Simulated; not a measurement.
# PbI2Br2, a composed functional: a self-consistent calculation at fixed positions

Program: an electronic-structure code (development build), plane waves with its own PAW datasets. The cell is a known structure type with other elements put in, at an estimated volume. It was generated, and needn't be a real material.

## Input

Lengths are in Å, energies in eV and positions fractional. Keys for the starting density, mixing and convergence are left out.

```yaml
crystal:
  lattice:
    - [5.198916, 5.198916, 0.0]
    - [5.198916, -5.198916, 0.0]
    - [0.0, 0.0, -5.022579]
  atoms:
    - { symbol: Pb, position: [0.0, 0.0, 0.0] }
    - { symbol: I, position: [0.25, 0.75, 0.0] }
    - { symbol: I, position: [0.75, 0.25, 0.0] }
    - { symbol: Br, position: [0.233, 0.233, 0.5] }
    - { symbol: Br, position: [0.767, 0.767, 0.5] }
kpoints:
  mp_grid: { grid: [3, 3, 4], shift: [0.5, 0.5, 0.0] }
magnetization:
  spin_polarized: false
scf:
  occupations: { method: fermi_dirac, width: 0.1319 }
  lower_state_search: "off"
hamiltonian:
  pseudopotentials: { kind: paw }
  xc:
    exchange: { pbe: { weight: 1.0, kappa: 0.774, mu: 0.2355 } }
    correlation: pbe
basis:
  ecutwfc: 420
```

## Result

- Free energy: -32567.3846 eV per cell, -6513.4769 eV per atom (its zero depends on the PAW datasets)
- Energy extrapolated to zero smearing: -32567.2780 eV per cell
- Valence electrons: 62
- k-points at the start of the run: 12
- Spin: not polarised

Electrons near each atom are the smooth valence density's integral over a sphere (radii in Å: Pb 1.40, I 1.40, Br 1.40). The spheres may overlap, only waves up to 11 Å⁻¹ are summed, and the values aren't ionic charges.

| Atom | Electrons |
|---|---|
| Pb 1 | 11.91 |
| I 2 | 15.04 |
| I 3 | 15.04 |
| Br 4 | 5.91 |
| Br 5 | 5.91 |

Long-wave Fourier components of the smooth valence density, as its integral over the cell times exp(-iG·r), in electrons:

| h k l | d, Å | Re | Im |
|---|---|---|---|
| 0 1 0 | 7.352 | 13.5 | 0.00 |
| 1 0 0 | 7.352 | 13.5 | 0.00 |
| 1 -1 0 | 5.199 | -6.74 | 0.00 |
| 1 1 0 | 5.199 | 28.1 | 0.00 |
| 0 0 1 | 5.023 | 27.5 | 0.00 |
| 0 1 1 | 4.147 | 8.70 | 0.00 |
| 0 1 -1 | 4.147 | 8.70 | 0.00 |
| 1 0 1 | 4.147 | 8.70 | 0.00 |
| 1 0 -1 | 4.147 | 8.70 | 0.00 |
| 0 2 0 | 3.676 | -22.3 | 0.00 |
| 2 0 0 | 3.676 | -22.3 | 0.00 |
| 1 1 1 | 3.612 | 39.2 | 0.00 |
| 1 1 -1 | 3.612 | 39.2 | 0.00 |
| 1 -1 1 | 3.612 | -22.2 | 0.00 |

This state isn't known to be the ground state.
